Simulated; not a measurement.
# Mg2Fe4O8, r2SCAN: a self-consistent calculation at fixed positions

Program: an electronic-structure code (development build), plane waves with its own PAW datasets. The cell matches entry 1011245 of the Crystallography Open Database, at 0.983 times its volume per atom.

## Input

Lengths are in Å, energies in eV and positions fractional. Keys for the starting density, mixing and convergence are left out.

```yaml
crystal:
  lattice:
    - [0.0, 4.156777, 4.156777]
    - [4.156777, 0.0, 4.156777]
    - [4.156777, 4.156777, 0.0]
  atoms:
    - { symbol: Mg, position: [0.0, 0.0, 0.0] }
    - { symbol: Mg, position: [0.25, 0.25, 0.25] }
    - { symbol: Fe, position: [0.625, 0.625, 0.625] }
    - { symbol: Fe, position: [0.125, 0.625, 0.625] }
    - { symbol: Fe, position: [0.625, 0.625, 0.125] }
    - { symbol: Fe, position: [0.625, 0.125, 0.625] }
    - { symbol: O, position: [0.375, 0.375, 0.375] }
    - { symbol: O, position: [0.375, 0.875, 0.875] }
    - { symbol: O, position: [0.375, 0.375, 0.875] }
    - { symbol: O, position: [0.875, 0.375, 0.875] }
    - { symbol: O, position: [0.875, 0.375, 0.375] }
    - { symbol: O, position: [0.875, 0.875, 0.875] }
    - { symbol: O, position: [0.375, 0.875, 0.375] }
    - { symbol: O, position: [0.875, 0.875, 0.375] }
kpoints:
  mp_grid: { grid: [4, 4, 4], shift: [0.0, 0.0, 0.0] }
magnetization:
  spin_polarized: false
scf:
  occupations: { method: tetrahedron }
  lower_state_search: "off"
hamiltonian:
  pseudopotentials: { kind: paw }
  xc: r2scan
basis:
  ecutwfc: 500
```

## Result

- Free energy: -26343.0540 eV per cell, -1881.6467 eV per atom (its zero depends on the PAW datasets)
- Valence electrons: 132
- k-points at the start of the run: 8
- Spin: not polarised

Electrons near each atom are the smooth valence density's integral over a sphere (radii in Å: Mg 1.40, Fe 1.40, O 0.95). The spheres may overlap, only waves up to 11 Å⁻¹ are summed, and the values aren't ionic charges.

| Atom | Electrons |
|---|---|
| Mg 1 | 11.11 |
| Mg 2 | 11.11 |
| Fe 3 | 15.74 |
| Fe 4 | 15.74 |
| Fe 5 | 15.74 |
| Fe 6 | 15.74 |
| O 7 | 5.70 |
| O 8 | 5.70 |
| O 9 | 5.70 |
| O 10 | 5.70 |
| O 11 | 5.70 |
| O 12 | 5.70 |
| O 13 | 5.70 |
| O 14 | 5.70 |

Long-wave Fourier components of the smooth valence density, as its integral over the cell times exp(-iG·r), in electrons:

| h k l | d, Å | Re | Im |
|---|---|---|---|
| 0 0 1 | 4.800 | -10.9 | 10.9 |
| 0 1 0 | 4.800 | -10.9 | 10.9 |
| 1 0 0 | 4.800 | -10.9 | 10.9 |
| 1 1 1 | 4.800 | -10.9 | -10.9 |
| 0 1 -1 | 2.939 | 14.1 | 0.00 |
| 1 0 -1 | 2.939 | 14.1 | 0.00 |
| 1 1 2 | 2.939 | 14.1 | 0.00 |
| 1 2 1 | 2.939 | 14.1 | 0.00 |
| 1 -1 0 | 2.939 | 14.1 | 0.00 |
| 2 1 1 | 2.939 | 14.1 | 0.00 |
| 0 1 2 | 2.507 | 20.9 | 20.9 |
| 0 2 1 | 2.507 | 20.9 | 20.9 |
| 1 0 2 | 2.507 | 20.9 | 20.9 |
| 1 1 -1 | 2.507 | 20.9 | -20.9 |

This state isn't known to be the ground state.
